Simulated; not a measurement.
# Ho2S2, r2SCAN +U: a self-consistent calculation at fixed positions

Program: an electronic-structure code (development build), plane waves with its own PAW datasets. The cell is a known structure type with other elements put in, at an estimated volume. It was generated, and needn't be a real material.

## Input

Lengths are in Å, energies in eV and positions fractional. Keys for the starting density, mixing and convergence are left out.

```yaml
crystal:
  lattice:
    - [0.0, 2.747161, 2.747161]
    - [2.747161, 0.0, 2.747161]
    - [5.494322, 5.494322, 0.0]
  atoms:
    - { symbol: Ho, position: [0.5, 0.5, 0.25], spin: 4.0 }
    - { symbol: Ho, position: [0.5, 0.5, 0.75], spin: -4.0 }
    - { symbol: S, position: [0.0, 0.0, 0.0], spin: 0.0 }
    - { symbol: S, position: [0.0, 0.0, 0.5], spin: 0.0 }
kpoints:
  mp_grid: { grid: [6, 6, 3], shift: [0.0, 0.0, 0.5] }
magnetization:
  spin_polarized: true
scf:
  occupations: { method: fermi_dirac, width: 0.0805 }
hamiltonian:
  pseudopotentials: { kind: paw }
  xc: r2scan
  hubbard:
    projectors: all-electron-ortho-atomic
    sites: [{ species: Ho, l: f, u_eff: 6.97 }]
basis:
  ecutwfc: 500
```

## Result

- Free energy: -24484.0475 eV per cell, -6121.0119 eV per atom (its zero depends on the PAW datasets)
- Energy extrapolated to zero smearing: -24484.0304 eV per cell
- Valence electrons: 54
- k-points at the start of the run: 56 (the crystal's symmetry wasn't imposed)
- Spin: collinear
- Total spin moment of the cell: about 0.0 μB

Electrons near each atom are the smooth valence density's integral over a sphere (radii in Å: Ho 1.40, S 1.32). The spheres may overlap, only waves up to 11 Å⁻¹ are summed, and the values aren't ionic charges. The spin moments are the program's own, from other spheres that don't overlap.

| Atom | Electrons | Spin moment, μB |
|---|---|---|
| Ho 1 | 18.85 | 4.08 |
| Ho 2 | 18.85 | -4.08 |
| S 3 | 5.56 | 0.00 |
| S 4 | 5.56 | 0.00 |

Long-wave Fourier components of the smooth valence density, as its integral over the cell times exp(-iG·r), in electrons:

| h k l | d, Å | Re | Im |
|---|---|---|---|
| 1 0 0 | 3.172 | -22.0 | 0.00 |
| 0 0 2 | 3.172 | -22.0 | 0.00 |
| 1 1 2 | 3.172 | -22.0 | 0.00 |
| 0 1 0 | 3.172 | -22.0 | 0.00 |
| 0 1 2 | 2.747 | 29.6 | 0.00 |
| 1 0 2 | 2.747 | 29.6 | 0.00 |
| 1 1 0 | 2.747 | 29.6 | 0.00 |
| 2 1 2 | 1.942 | 19.2 | 0.00 |
| 0 1 -2 | 1.942 | 19.2 | 0.00 |
| 1 0 -2 | 1.942 | 19.2 | 0.00 |
| 1 1 4 | 1.942 | 19.2 | 0.00 |
| 1 2 2 | 1.942 | 19.2 | 0.00 |
| 1 -1 0 | 1.942 | 19.2 | 0.00 |
| 0 1 4 | 1.657 | -13.9 | 0.00 |

This state isn't known to be the ground state. An open f shell has many self-consistent states, and a run often ends in a higher one.
